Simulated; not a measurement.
# P2DyIr2, PBE +U: a self-consistent calculation at fixed positions

Program: an electronic-structure code (development build), plane waves with its own PAW datasets. The cell is a known structure type with other elements put in, then strained and with its atoms displaced. It was generated, and needn't be a real material.

## Input

Lengths are in Å, energies in eV and positions fractional. Keys for the starting density, mixing and convergence are left out.

```yaml
crystal:
  lattice:
    - [-0.050684, 4.084378, -0.028076]
    - [4.08634, -0.050684, 0.046012]
    - [1.961481, 2.051229, -5.056389]
  atoms:
    - { symbol: P, position: [0.430499, 0.398146, 0.220806] }
    - { symbol: P, position: [0.657179, 0.617042, 0.751272] }
    - { symbol: Dy, position: [0.977842, 0.961591, 0.026877] }
    - { symbol: Ir, position: [0.778078, 0.219861, 0.523254] }
    - { symbol: Ir, position: [0.311783, 0.77096, 0.462144] }
kpoints:
  mp_grid: { grid: [5, 5, 4], shift: [0.5, 0.0, 0.5] }
magnetization:
  spin_polarized: true
scf:
  occupations: { method: fermi_dirac, width: 0.0114 }
hamiltonian:
  pseudopotentials: { kind: paw }
  xc: pbe
  hubbard: { projectors: atomic, sites: [{ species: Dy, l: f, u_eff: 4.81 }] }
basis:
  ecutwfc: 420
```

## Result

- Free energy: -35990.4331 eV per cell, -7198.0866 eV per atom (its zero depends on the PAW datasets)
- Energy extrapolated to zero smearing: -35990.4319 eV per cell
- Valence electrons: 64
- k-points at the start of the run: 50
- Spin: collinear
- Total spin moment of the cell: about 5.1 μB

Electrons near each atom are the smooth valence density's integral over a sphere (radii in Å: P 1.39, Dy 1.40, Ir 1.40). The spheres may overlap, only waves up to 11 Å⁻¹ are summed, and the values aren't ionic charges. The spin moments are the program's own, from other spheres that don't overlap.

| Atom | Electrons | Spin moment, μB |
|---|---|---|
| P 1 | 5.04 | -0.01 |
| P 2 | 5.06 | 0.00 |
| Dy 3 | 17.76 | 4.98 |
| Ir 4 | 16.18 | 0.03 |
| Ir 5 | 16.21 | 0.03 |

Eigenvalues of the Hubbard occupation matrices (spin up; spin down):

- Dy 3 4f: 1.00 1.00 1.00 1.00 1.00 1.00 1.00; 0.01 0.01 0.01 0.02 0.05 1.00 1.00

Long-wave Fourier components of the smooth valence density, as its integral over the cell times exp(-iG·r), in electrons:

| h k l | d, Å | Re | Im |
|---|---|---|---|
| 0 0 1 | 5.064 | -10.4 | -3.98 |
| 0 1 0 | 3.818 | 13.9 | 3.80 |
| 1 0 1 | 3.804 | 8.75 | 0.80 |
| 1 0 0 | 3.770 | 8.04 | 3.82 |
| 0 1 1 | 3.759 | 11.5 | 0.97 |
| 1 -1 0 | 2.924 | -3.11 | 4.00 |
| 1 1 1 | 2.853 | -3.84 | 5.72 |
| 0 1 -1 | 2.631 | 5.61 | 4.41 |
| 1 0 2 | 2.619 | 17.1 | -3.27 |
| 1 0 -1 | 2.585 | 16.5 | 1.27 |
| 0 1 2 | 2.574 | 8.64 | -1.33 |
| 1 -1 1 | 2.560 | 26.5 | -7.24 |
| 0 0 2 | 2.532 | 23.1 | -2.62 |
| 1 -1 -1 | 2.505 | 25.9 | -4.96 |

This state isn't known to be the ground state. An open f shell has many self-consistent states, and a run often ends in a higher one.
